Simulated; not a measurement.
# Sr2Ru4Ir4, PBEsol: a self-consistent calculation at fixed positions

Program: an electronic-structure code (development build), plane waves with its own PAW datasets. The cell is a known structure type with other elements put in, at an estimated volume. It was generated, and needn't be a real material.

## Input

Lengths are in Å, energies in eV and positions fractional. Keys for the starting density, mixing and convergence are left out.

```yaml
crystal:
  lattice:
    - [0.0, 5.017217, 3.215522]
    - [0.0, -5.017217, 3.215522]
    - [5.720929, 0.0, -3.215522]
  atoms:
    - { symbol: Sr, position: [0.0, 0.0, 0.0] }
    - { symbol: Sr, position: [0.75, 0.25, 0.5] }
    - { symbol: Ru, position: [0.323, 0.677, 0.0] }
    - { symbol: Ru, position: [0.677, 0.323, 0.0] }
    - { symbol: Ru, position: [0.427, 0.573, 0.5] }
    - { symbol: Ru, position: [0.073, 0.927, 0.5] }
    - { symbol: Ir, position: [0.3698, 0.3698, 0.7396] }
    - { symbol: Ir, position: [0.6302, 0.6302, 0.2604] }
    - { symbol: Ir, position: [0.3802, 0.8802, 0.7604] }
    - { symbol: Ir, position: [0.1198, 0.6198, 0.2396] }
kpoints:
  mp_grid: { grid: [4, 4, 3], shift: [0.0, 0.0, 0.5] }
magnetization:
  spin_polarized: false
scf:
  occupations: { method: fermi_dirac, width: 0.0222 }
  lower_state_search: "off"
hamiltonian:
  pseudopotentials: { kind: paw }
  xc: pbesol
basis:
  ecutwfc: 420
```

## Result

- Free energy: -77438.1661 eV per cell, -7743.8166 eV per atom (its zero depends on the PAW datasets)
- Energy extrapolated to zero smearing: -77438.1579 eV per cell
- Valence electrons: 152
- k-points at the start of the run: 17
- Spin: not polarised

Electrons near each atom are the smooth valence density's integral over a sphere (radii in Å: Sr 1.40, Ru 1.40, Ir 1.40). The spheres may overlap, only waves up to 11 Å⁻¹ are summed, and the values aren't ionic charges.

| Atom | Electrons |
|---|---|
| Sr 1 | 8.09 |
| Sr 2 | 8.09 |
| Ru 3 | 16.15 |
| Ru 4 | 16.15 |
| Ru 5 | 16.15 |
| Ru 6 | 16.15 |
| Ir 7 | 16.80 |
| Ir 8 | 16.80 |
| Ir 9 | 16.80 |
| Ir 10 | 16.80 |

Long-wave Fourier components of the smooth valence density, as its integral over the cell times exp(-iG·r), in electrons:

| h k l | d, Å | Re | Im |
|---|---|---|---|
| 0 1 0 | 4.894 | -23.2 | 23.2 |
| 1 0 0 | 4.894 | -23.2 | -23.2 |
| 0 1 -1 | 4.894 | -23.2 | -23.2 |
| 1 0 -1 | 4.894 | -23.2 | 23.2 |
| 1 -1 1 | 3.772 | -19.4 | 0.00 |
| 1 -1 -1 | 3.772 | -19.4 | 0.00 |
| 0 1 1 | 3.118 | 11.9 | 11.9 |
| 0 1 -2 | 3.118 | 11.9 | -11.9 |
| 1 0 1 | 3.118 | 11.9 | -11.9 |
| 1 0 -2 | 3.118 | 11.9 | 11.9 |
| 1 -2 0 | 2.872 | 9.58 | -9.58 |
| 1 -2 1 | 2.872 | 9.58 | 9.58 |
| 2 -1 0 | 2.872 | 9.58 | -9.58 |
| 2 -1 -1 | 2.872 | 9.58 | 9.58 |

This state isn't known to be the ground state.
